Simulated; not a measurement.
# Ir4Cm2, r2SCAN +U with spin-orbit coupling: a self-consistent calculation at fixed positions

Program: an electronic-structure code (development build), plane waves with its own PAW datasets. The cell is strained, with displaced atoms. It was generated, and needn't be a real material.

## Input

Lengths are in Å, energies in eV and positions fractional. Keys for the starting density, mixing and convergence are left out.

```yaml
crystal:
  lattice:
    - [0.028211, 3.669484, 3.768945]
    - [3.719818, -0.080027, 3.877183]
    - [3.647383, 3.705288, -0.007592]
  atoms:
    - { symbol: Ir, position: [0.635701, 0.657142, 0.657035] }
    - { symbol: Ir, position: [0.108656, 0.607418, 0.628503] }
    - { symbol: Ir, position: [0.574986, 0.695968, 0.135812] }
    - { symbol: Ir, position: [0.656883, 0.126909, 0.579208] }
    - { symbol: Cm, position: [0.953773, 0.051343, 0.98527] }
    - { symbol: Cm, position: [0.228875, 0.275961, 0.238635] }
kpoints:
  mp_grid: { grid: [4, 4, 4], shift: [0.5, 0.5, 0.5] }
magnetization:
  noncollinear: true
  spin_orbit: true
scf:
  occupations: { method: gaussian, width: 0.0559 }
hamiltonian:
  pseudopotentials: { kind: paw_fr }
  xc: r2scan
  hubbard:
    projectors: all-electron-ortho-atomic
    sites: [{ species: Ir, l: d, u_eff: 3.31 }]
basis:
  ecutwfc: 500
```

## Result

- Free energy: -80028.8469 eV per cell, -13338.1412 eV per atom (its zero depends on the PAW datasets)
- Energy extrapolated to zero smearing: -80028.8385 eV per cell
- Valence electrons: 104
- k-points at the start of the run: 32
- Spin: spinor wavefunctions, with every site's spin moment under 0.01 μB

Electrons near each atom are the smooth valence density's integral over a sphere (radii in Å: Ir 1.40, Cm 1.40). The spheres may overlap, only waves up to 11 Å⁻¹ are summed, and the values aren't ionic charges.

| Atom | Electrons |
|---|---|
| Ir 1 | 16.57 |
| Ir 2 | 16.47 |
| Ir 3 | 16.33 |
| Ir 4 | 16.37 |
| Cm 5 | 15.56 |
| Cm 6 | 15.52 |

Eigenvalues of the Hubbard occupation matrices (spin and orbital together):

- Ir 1 5d: 0.71 0.71 0.73 0.73 0.79 0.79 0.85 0.85 0.88 0.88
- Ir 2 5d: 0.71 0.71 0.73 0.73 0.80 0.80 0.85 0.85 0.89 0.89
- Ir 3 5d: 0.71 0.71 0.74 0.74 0.81 0.81 0.85 0.85 0.88 0.88
- Ir 4 5d: 0.72 0.72 0.74 0.74 0.80 0.80 0.85 0.85 0.88 0.88

Long-wave Fourier components of the smooth valence density, as its integral over the cell times exp(-iG·r), in electrons:

| h k l | d, Å | Re | Im |
|---|---|---|---|
| 0 1 0 | 4.417 | -2.49 | 5.22 |
| 0 0 1 | 4.304 | -5.36 | 5.04 |
| 1 1 1 | 4.295 | -2.01 | -10.2 |
| 1 0 0 | 4.253 | -3.27 | 9.29 |
| 1 1 0 | 3.825 | -4.83 | -0.03 |
| 1 0 1 | 3.726 | -6.61 | 2.08 |
| 0 1 1 | 3.668 | -1.24 | -2.57 |
| 0 1 -1 | 2.710 | 16.9 | 1.83 |
| 1 2 1 | 2.683 | 16.1 | -0.92 |
| 2 1 1 | 2.629 | 17.1 | 6.09 |
| 1 -1 0 | 2.629 | 12.1 | 16.0 |
| 1 0 -1 | 2.613 | 15.5 | -5.11 |
| 1 1 2 | 2.599 | 17.4 | 14.2 |
| 1 2 0 | 2.332 | 25.1 | 5.56 |

A later search on this cell and these settings reached a lower state, so the state above isn't the ground state. An open f shell has many self-consistent states, and a run often ends in a higher one.
